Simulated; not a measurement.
# Mo2F6, LDA: a self-consistent calculation at fixed positions

Program: an electronic-structure code (development build), plane waves with its own PAW datasets. The cell is a known structure type with other elements put in, at an estimated volume. It was generated, and needn't be a real material.

## Input

Lengths are in Å, energies in eV and positions fractional. Keys for the starting density, mixing and convergence are left out.

```yaml
crystal:
  lattice:
    - [4.691084, 0.0, 0.0]
    - [-2.345542, 4.062599, 0.0]
    - [-2.345542, 1.354196, 4.440732]
  atoms:
    - { symbol: Mo, position: [0.0, 0.0, 0.0], spin: 2, spin_axis: [-0.45094, 0.26035, 0.85374] }
    - { symbol: Mo, position: [0.5, 0.5, 0.5], spin: -2, spin_axis: [-0.45094, 0.26035, 0.85374] }
    - { symbol: F, position: [0.91, 0.75, 0.75] }
    - { symbol: F, position: [0.25, 0.41, 0.75] }
    - { symbol: F, position: [0.59, 0.09, 0.75] }
    - { symbol: F, position: [0.09, 0.25, 0.25] }
    - { symbol: F, position: [0.75, 0.59, 0.25] }
    - { symbol: F, position: [0.41, 0.91, 0.25] }
kpoints:
  mp_grid: { grid: [5, 5, 4], shift: [0.0, 0.0, 0.0] }
magnetization:
  noncollinear: true
  spin_orbit: false
scf:
  occupations: { method: fermi_dirac }
hamiltonian:
  pseudopotentials: { kind: paw }
  xc: lda
total_charge: 1
basis:
  ecutwfc: 420
```

## Result

- Free energy: -14458.5261 eV per cell, -1807.3158 eV per atom (its zero depends on the PAW datasets)
- Energy extrapolated to zero smearing: -14458.4236 eV per cell
- Valence electrons: 69
- k-points at the start of the run: 33
- Spin: spinor wavefunctions
- Total spin moment of the cell: about (0.0, 0.0, 0.0) μB

Electrons near each atom are the smooth valence density's integral over a sphere (radii in Å: Mo 1.40, F 0.96). The spheres may overlap, only waves up to 11 Å⁻¹ are summed, and the values aren't ionic charges. The spin moments are the program's own, under a smooth weight round each atom that overlaps its neighbours', so an atom can show some of a neighbour's spin and they needn't add up to the total.

| Atom | Electrons | Spin moment (x, y, z), μB |
|---|---|---|
| Mo 1 | 13.70 | -0.55, 0.32, 1.04 |
| Mo 2 | 13.70 | 0.55, -0.32, -1.04 |
| F 3 | 6.80 | 0.00, 0.00, 0.00 |
| F 4 | 6.80 | 0.00, 0.00, 0.00 |
| F 5 | 6.80 | 0.00, 0.00, 0.00 |
| F 6 | 6.80 | 0.00, 0.00, 0.00 |
| F 7 | 6.80 | 0.00, 0.00, 0.00 |
| F 8 | 6.80 | 0.00, 0.00, 0.00 |

Long-wave Fourier components of the smooth valence density, as its integral over the cell times exp(-iG·r), in electrons:

| h k l | d, Å | Re | Im |
|---|---|---|---|
| 0 1 1 | 3.468 | 18.0 | 0.00 |
| 1 0 -1 | 3.468 | 18.0 | 0.00 |
| 1 -1 0 | 3.468 | 18.0 | 0.00 |
| 0 1 -1 | 2.576 | 12.2 | 0.00 |
| 1 0 1 | 2.576 | 12.2 | 0.00 |
| 1 -1 -2 | 2.576 | 12.2 | 0.00 |
| 1 1 0 | 2.345 | -2.28 | 0.00 |
| 1 -2 -1 | 2.345 | -2.28 | 0.00 |
| 2 -1 -1 | 2.345 | -2.28 | 0.00 |
| 0 0 2 | 2.220 | -15.7 | 0.00 |
| 1 1 -1 | 2.074 | 21.3 | 0.00 |
| 1 -2 0 | 2.074 | -21.3 | 0.00 |
| 1 1 1 | 2.074 | -21.3 | 0.00 |
| 1 -2 -2 | 2.074 | 21.3 | 0.00 |

This state isn't known to be the ground state.
